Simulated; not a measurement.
# Lu2B4Co6, r2SCAN +U: a self-consistent calculation at fixed positions

Program: an electronic-structure code (development build), plane waves with its own PAW datasets. The cell matches entry 1510620 of the Crystallography Open Database, at 0.969 times its volume per atom.

## Input

Lengths are in Å, energies in eV and positions fractional. Keys for the starting density, mixing and convergence are left out.

```yaml
crystal:
  lattice:
    - [2.45374535, 4.25001164, 0.0]
    - [-2.45374535, 4.25001164, 3.00347535]
    - [4.9074907, 0.0, 3.00347535]
  atoms:
    - { symbol: Lu, position: [0.0, 0.0, 0.0] }
    - { symbol: Lu, position: [0.5, 0.5, 0.5] }
    - { symbol: B, position: [0.0, 0.6667, 0.3333] }
    - { symbol: B, position: [0.5, 0.1667, 0.8333] }
    - { symbol: B, position: [0.49995, 0.83335, 0.16665] }
    - { symbol: B, position: [0.99995, 0.33335, 0.66665] }
    - { symbol: Co, position: [0.0, 0.0, 0.5], spin: 3.0 }
    - { symbol: Co, position: [0.5, 0.5, 0.0], spin: 3.0 }
    - { symbol: Co, position: [0.25, 0.25, 0.25], spin: 3.0 }
    - { symbol: Co, position: [0.75, 0.75, 0.75], spin: 3.0 }
    - { symbol: Co, position: [0.0, 0.5, 0.0], spin: 3.0 }
    - { symbol: Co, position: [0.5, 0.0, 0.5], spin: 3.0 }
kpoints:
  mp_grid: { grid: [5, 4, 4], shift: [0.0, 0.0, 0.0] }
magnetization:
  spin_polarized: true
scf:
  occupations: { method: fermi_dirac }
hamiltonian:
  pseudopotentials: { kind: paw }
  xc: r2scan
  hubbard:
    projectors: all-electron-ortho-atomic
    sites: [{ species: Co, l: d, u_eff: 2.13 }]
basis:
  ecutwfc: 500
```

## Result

- Free energy: -60898.6372 eV per cell, -5074.8864 eV per atom (its zero depends on the PAW datasets)
- Energy extrapolated to zero smearing: -60898.5836 eV per cell
- Valence electrons: 164
- k-points at the start of the run: 42
- Spin: collinear
- Total spin moment of the cell: about 4.7 μB

Electrons near each atom are the smooth valence density's integral over a sphere (radii in Å: Lu 1.40, B 1.15, Co 1.39). The spheres may overlap, only waves up to 11 Å⁻¹ are summed, and the values aren't ionic charges. The spin moments are the program's own, from other spheres that don't overlap.

| Atom | Electrons | Spin moment, μB |
|---|---|---|
| Lu 1 | 22.98 | -0.20 |
| Lu 2 | 22.98 | -0.20 |
| B 3 | 3.15 | -0.06 |
| B 4 | 3.15 | -0.06 |
| B 5 | 3.15 | -0.06 |
| B 6 | 3.15 | -0.06 |
| Co 7 | 17.56 | 0.89 |
| Co 8 | 17.56 | 0.89 |
| Co 9 | 17.56 | 0.89 |
| Co 10 | 17.56 | 0.89 |
| Co 11 | 17.50 | 1.31 |
| Co 12 | 17.50 | 1.31 |

Long-wave Fourier components of the smooth valence density, as its integral over the cell times exp(-iG·r), in electrons:

| h k l | d, Å | Re | Im |
|---|---|---|---|
| 1 1 0 | 4.250 | 7.53 | 0.00 |
| 0 1 -1 | 4.250 | 7.53 | 0.00 |
| 1 0 1 | 4.250 | 7.39 | 0.00 |
| 0 1 1 | 3.003 | -35.9 | 0.00 |
| 1 2 -1 | 2.454 | 11.1 | 0.00 |
| 2 1 1 | 2.454 | 11.1 | 0.00 |
| 1 -1 2 | 2.454 | 11.1 | 0.00 |
| 1 0 -1 | 2.453 | 50.5 | 0.00 |
| 1 2 1 | 2.453 | 50.5 | 0.00 |
| 1 -1 0 | 2.453 | 50.7 | 0.00 |
| 0 0 2 | 2.453 | 50.5 | 0.00 |
| 0 2 0 | 2.453 | 50.5 | 0.00 |
| 1 1 2 | 2.453 | 50.7 | 0.00 |
| 2 2 0 | 2.125 | 85.6 | 0.00 |

A later search on this cell and these settings reached a state 32 meV per atom lower, so the state above isn't the ground state.
